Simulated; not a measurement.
# Cu3WS4, r2SCAN: a self-consistent calculation at fixed positions

Program: an electronic-structure code (development build), plane waves with its own PAW datasets. The cell is a known structure type with other elements put in, at an estimated volume. It was generated, and needn't be a real material.

## Input

Lengths are in Å, energies in eV and positions fractional. Keys for the starting density, mixing and convergence are left out.

```yaml
crystal:
  lattice:
    - [5.487718, 0.0, 0.0]
    - [0.0, 5.487718, 0.0]
    - [0.0, 0.0, 5.487718]
  atoms:
    - { symbol: Cu, position: [0.5, 0.0, 0.0] }
    - { symbol: Cu, position: [0.0, 0.5, 0.0] }
    - { symbol: Cu, position: [0.0, 0.0, 0.5] }
    - { symbol: W, position: [0.0, 0.0, 0.0] }
    - { symbol: S, position: [0.2372, 0.2372, 0.2372] }
    - { symbol: S, position: [0.2372, 0.7628, 0.7628] }
    - { symbol: S, position: [0.7628, 0.7628, 0.2372] }
    - { symbol: S, position: [0.7628, 0.2372, 0.7628] }
kpoints:
  mp_grid: { grid: [4, 4, 4], shift: [0.5, 0.5, 0.5] }
magnetization:
  spin_polarized: false
scf:
  occupations: { method: fermi_dirac }
  lower_state_search: "off"
hamiltonian:
  pseudopotentials: { kind: paw }
  xc: r2scan
basis:
  ecutwfc: 500
```

## Result

- Free energy: -33917.4093 eV per cell, -4239.6762 eV per atom (its zero depends on the PAW datasets)
- Energy extrapolated to zero smearing: -33917.3229 eV per cell
- Valence electrons: 95
- k-points at the start of the run: 4
- Spin: not polarised

Electrons near each atom are the smooth valence density's integral over a sphere (radii in Å: Cu 1.40, W 1.40, S 1.32). The spheres may overlap, only waves up to 11 Å⁻¹ are summed, and the values aren't ionic charges.

| Atom | Electrons |
|---|---|
| Cu 1 | 18.80 |
| Cu 2 | 18.80 |
| Cu 3 | 18.80 |
| W 4 | 12.96 |
| S 5 | 5.54 |
| S 6 | 5.54 |
| S 7 | 5.54 |
| S 8 | 5.54 |

Long-wave Fourier components of the smooth valence density, as its integral over the cell times exp(-iG·r), in electrons:

| h k l | d, Å | Re | Im |
|---|---|---|---|
| 0 0 1 | 5.488 | 30.0 | 0.00 |
| 0 1 0 | 5.488 | 30.0 | 0.00 |
| 1 0 0 | 5.488 | 30.0 | 0.00 |
| 0 1 1 | 3.880 | -6.65 | 0.00 |
| 0 1 -1 | 3.880 | -6.65 | 0.00 |
| 1 0 1 | 3.880 | -6.65 | 0.00 |
| 1 0 -1 | 3.880 | -6.65 | 0.00 |
| 1 1 0 | 3.880 | -6.65 | 0.00 |
| 1 -1 0 | 3.880 | -6.65 | 0.00 |
| 1 1 1 | 3.168 | -36.9 | 11.3 |
| 1 1 -1 | 3.168 | -36.9 | -11.3 |
| 1 -1 1 | 3.168 | -36.9 | -11.3 |
| 1 -1 -1 | 3.168 | -36.9 | 11.3 |
| 0 0 2 | 2.744 | 39.9 | 0.00 |

This state isn't known to be the ground state.
